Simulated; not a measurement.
# Au2Na6Se4, r2SCAN: a self-consistent calculation at fixed positions

Program: an electronic-structure code (development build), plane waves with its own PAW datasets. The cell is a known structure type with other elements put in, then strained and with its atoms displaced. It was generated, and needn't be a real material.

## Input

Lengths are in Å, energies in eV and positions fractional. Keys for the starting density, mixing and convergence are left out.

```yaml
crystal:
  lattice:
    - [-0.088528, 0.021829, 7.166707]
    - [6.50362, 0.014247, -0.081904]
    - [3.310121, 6.470893, -3.604393]
  atoms:
    - { symbol: Au, position: [0.007191, 0.004828, 0.01318] }
    - { symbol: Au, position: [0.504877, 0.986923, 0.014829] }
    - { symbol: Na, position: [0.235838, 0.513847, 0.986704] }
    - { symbol: Na, position: [0.762466, 0.492756, 0.010543] }
    - { symbol: Se, position: [0.127206, 0.164465, 0.251246] }
    - { symbol: Se, position: [0.872981, 0.85406, 0.752478] }
    - { symbol: Se, position: [0.365029, 0.39747, 0.733803] }
    - { symbol: Se, position: [0.615363, 0.58266, 0.251902] }
    - { symbol: Na, position: [0.484564, 0.766791, 0.467335] }
    - { symbol: Na, position: [0.006886, 0.25519, 0.52704] }
    - { symbol: Na, position: [0.506094, 0.234641, 0.550675] }
    - { symbol: Na, position: [0.986385, 0.765976, 0.45011] }
kpoints:
  mp_grid: { grid: [3, 3, 3], shift: [0.5, 0.5, 0.0] }
magnetization:
  spin_polarized: false
scf:
  occupations: { method: fermi_dirac, width: 0.0185 }
  lower_state_search: "off"
hamiltonian:
  pseudopotentials: { kind: paw }
  xc: r2scan
basis:
  ecutwfc: 500
```

## Result

- Free energy: -57183.0196 eV per cell, -4765.2516 eV per atom (its zero depends on the PAW datasets)
- Energy extrapolated to zero smearing: -57183.0196 eV per cell
- Valence electrons: 156
- k-points at the start of the run: 14
- Spin: not polarised

Electrons near each atom are the smooth valence density's integral over a sphere (radii in Å: Au 1.40, Na 1.40, Se 1.40). The spheres may overlap, only waves up to 11 Å⁻¹ are summed, and the values aren't ionic charges.

| Atom | Electrons |
|---|---|
| Au 1 | 17.89 |
| Au 2 | 17.86 |
| Na 3 | 8.32 |
| Na 4 | 8.31 |
| Se 5 | 15.22 |
| Se 6 | 15.14 |
| Se 7 | 15.15 |
| Se 8 | 15.19 |
| Na 9 | 8.24 |
| Na 10 | 8.29 |
| Na 11 | 8.31 |
| Na 12 | 8.24 |

Long-wave Fourier components of the smooth valence density, as its integral over the cell times exp(-iG·r), in electrons:

| h k l | d, Å | Re | Im |
|---|---|---|---|
| 0 0 1 | 6.474 | 17.1 | -3.15 |
| 1 0 0 | 6.286 | 1.14 | -1.66 |
| 1 0 -1 | 6.253 | 1.63 | 1.67 |
| 0 1 1 | 5.821 | 16.2 | 1.53 |
| 0 1 0 | 5.800 | 11.3 | -1.31 |
| 1 -1 -1 | 4.876 | -1.09 | 0.73 |
| 1 1 0 | 4.756 | -1.32 | -0.93 |
| 1 -1 0 | 3.897 | 46.6 | 2.80 |
| 1 -1 -2 | 3.893 | -50.6 | 2.40 |
| 1 1 1 | 3.847 | -50.1 | -3.85 |
| 1 1 -1 | 3.820 | 50.9 | -0.46 |
| 1 0 1 | 3.708 | 2.96 | 0.52 |
| 1 0 -2 | 3.687 | 1.62 | -4.82 |
| 0 1 2 | 3.603 | 5.16 | 0.16 |

This state isn't known to be the ground state.
